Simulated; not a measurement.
# S2Rh2, PBE with spin-orbit coupling: a self-consistent calculation at fixed positions

Program: an electronic-structure code (development build), plane waves with its own PAW datasets. The cell is a known structure type with other elements put in, then strained and with its atoms displaced. It was generated, and needn't be a real material.

## Input

Lengths are in Å, energies in eV and positions fractional. Keys for the starting density, mixing and convergence are left out.

```yaml
crystal:
  lattice:
    - [3.492545, 0.011722, 0.008432]
    - [-1.736121, 3.0155, -0.001582]
    - [0.013128, 0.004735, 5.393318]
  atoms:
    - { symbol: S, position: [0.356379, 0.681944, 0.262268] }
    - { symbol: S, position: [0.6711, 0.320109, 0.747807] }
    - { symbol: Rh, position: [0.931649, 0.948009, 0.978073], spin: 1, spin_axis: [0.00243, 0.00088, 1.0] }
    - { symbol: Rh, position: [0.953209, 0.950493, 0.478076], spin: 1, spin_axis: [0.00243, 0.00088, 1.0] }
kpoints:
  mp_grid: { grid: [6, 6, 4], shift: [0.5, 0.5, 0.0] }
magnetization:
  noncollinear: true
  spin_orbit: true
scf:
  occupations: { method: fermi_dirac }
hamiltonian:
  pseudopotentials: { kind: paw_fr }
  xc: pbe
basis:
  ecutwfc: 420
```

## Result

- Free energy: -14613.9857 eV per cell, -3653.4964 eV per atom (its zero depends on the PAW datasets)
- Energy extrapolated to zero smearing: -14613.9421 eV per cell
- Valence electrons: 46
- k-points at the start of the run: 144
- Spin: spinor wavefunctions, with every site's spin moment under 0.01 μB

Electrons near each atom are the smooth valence density's integral over a sphere (radii in Å: S 1.32, Rh 1.40). The spheres may overlap, only waves up to 11 Å⁻¹ are summed, and the values aren't ionic charges.

| Atom | Electrons |
|---|---|
| S 1 | 5.79 |
| S 2 | 5.72 |
| Rh 3 | 16.60 |
| Rh 4 | 16.71 |

Long-wave Fourier components of the smooth valence density, as its integral over the cell times exp(-iG·r), in electrons:

| h k l | d, Å | Re | Im |
|---|---|---|---|
| 0 0 1 | 5.393 | -0.41 | 0.01 |
| 1 0 0 | 3.033 | 17.2 | 7.93 |
| 0 1 0 | 3.021 | 18.2 | 6.79 |
| 1 -1 0 | 3.015 | 18.7 | 1.16 |
| 0 0 2 | 2.697 | 14.6 | 5.64 |
| 1 0 1 | 2.649 | -3.88 | 1.52 |
| 0 1 1 | 2.638 | 3.64 | -0.01 |
| 1 0 -1 | 2.638 | 3.12 | 1.06 |
| 1 -1 1 | 2.635 | 3.25 | 0.73 |
| 0 1 -1 | 2.634 | -3.53 | 0.07 |
| 1 -1 -1 | 2.628 | -3.14 | 1.30 |
| 1 0 2 | 2.020 | 11.9 | 7.99 |
| 0 1 2 | 2.014 | 11.7 | 7.59 |
| 1 -1 2 | 2.013 | 13.5 | 4.15 |

This state isn't known to be the ground state.
